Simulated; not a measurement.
# CsO2Pd3, LDA: a self-consistent calculation at fixed positions

Program: an electronic-structure code (development build), plane waves with its own PAW datasets. The cell is a known structure type with other elements put in, then strained and with its atoms displaced. It was generated, and needn't be a real material.

## Input

Lengths are in Å, energies in eV and positions fractional. Keys for the starting density, mixing and convergence are left out.

```yaml
crystal:
  lattice:
    - [2.632297, 4.50716, 0.105414]
    - [-2.737099, 4.567667, 0.100223]
    - [0.005381, 0.123067, 5.670553]
  atoms:
    - { symbol: Cs, position: [0.010478, 0.989566, 0.500693] }
    - { symbol: O, position: [0.324988, 0.340771, 0.187312] }
    - { symbol: O, position: [0.673126, 0.651757, 0.806901] }
    - { symbol: Pd, position: [0.489222, 0.982264, 0.985871], spin: 1, spin_axis: [0.33168, -0.29009, -0.89768] }
    - { symbol: Pd, position: [0.50675, 0.504474, 0.98806], spin: 1, spin_axis: [-0.28492, 0.8749, -0.39163] }
    - { symbol: Pd, position: [0.994528, 0.503149, 0.007317], spin: 1, spin_axis: [0.61791, 0.70302, -0.35207] }
kpoints:
  mp_grid: { grid: [4, 4, 3], shift: [0.5, 0.0, 0.0] }
magnetization:
  noncollinear: true
  spin_orbit: false
scf:
  occupations: { method: fermi_dirac }
hamiltonian:
  pseudopotentials: { kind: paw }
  xc: lda
basis:
  ecutwfc: 420
```

## Result

- Free energy: -27145.6205 eV per cell, -4524.2701 eV per atom (its zero depends on the PAW datasets)
- Energy extrapolated to zero smearing: -27145.5767 eV per cell
- Valence electrons: 75
- k-points at the start of the run: 48
- Spin: spinor wavefunctions, with every site's spin moment under 0.01 μB

Electrons near each atom are the smooth valence density's integral over a sphere (radii in Å: Cs 1.40, O 0.95, Pd 1.40). The spheres may overlap, only waves up to 11 Å⁻¹ are summed, and the values aren't ionic charges.

| Atom | Electrons |
|---|---|
| Cs 1 | 6.66 |
| O 2 | 5.74 |
| O 3 | 5.93 |
| Pd 4 | 17.66 |
| Pd 5 | 18.26 |
| Pd 6 | 17.92 |

Long-wave Fourier components of the smooth valence density, as its integral over the cell times exp(-iG·r), in electrons:

| h k l | d, Å | Re | Im |
|---|---|---|---|
| 0 0 1 | 5.666 | 44.7 | 1.91 |
| 0 1 0 | 4.666 | -15.3 | 2.57 |
| 1 0 0 | 4.574 | -14.1 | -0.28 |
| 1 1 0 | 4.533 | -14.2 | -4.00 |
| 0 1 1 | 3.639 | -26.8 | 2.27 |
| 1 1 1 | 3.619 | -10.5 | -2.71 |
| 1 0 1 | 3.603 | -26.4 | -2.53 |
| 0 1 -1 | 3.566 | -11.4 | 1.05 |
| 1 0 -1 | 3.517 | -10.5 | 2.95 |
| 1 1 -1 | 3.466 | -26.0 | -3.94 |
| 0 0 2 | 2.833 | 29.1 | 2.33 |
| 1 -1 0 | 2.684 | -0.28 | -0.69 |
| 1 2 0 | 2.660 | 0.20 | -1.45 |
| 2 1 0 | 2.608 | -0.51 | 3.29 |

This state isn't known to be the ground state.
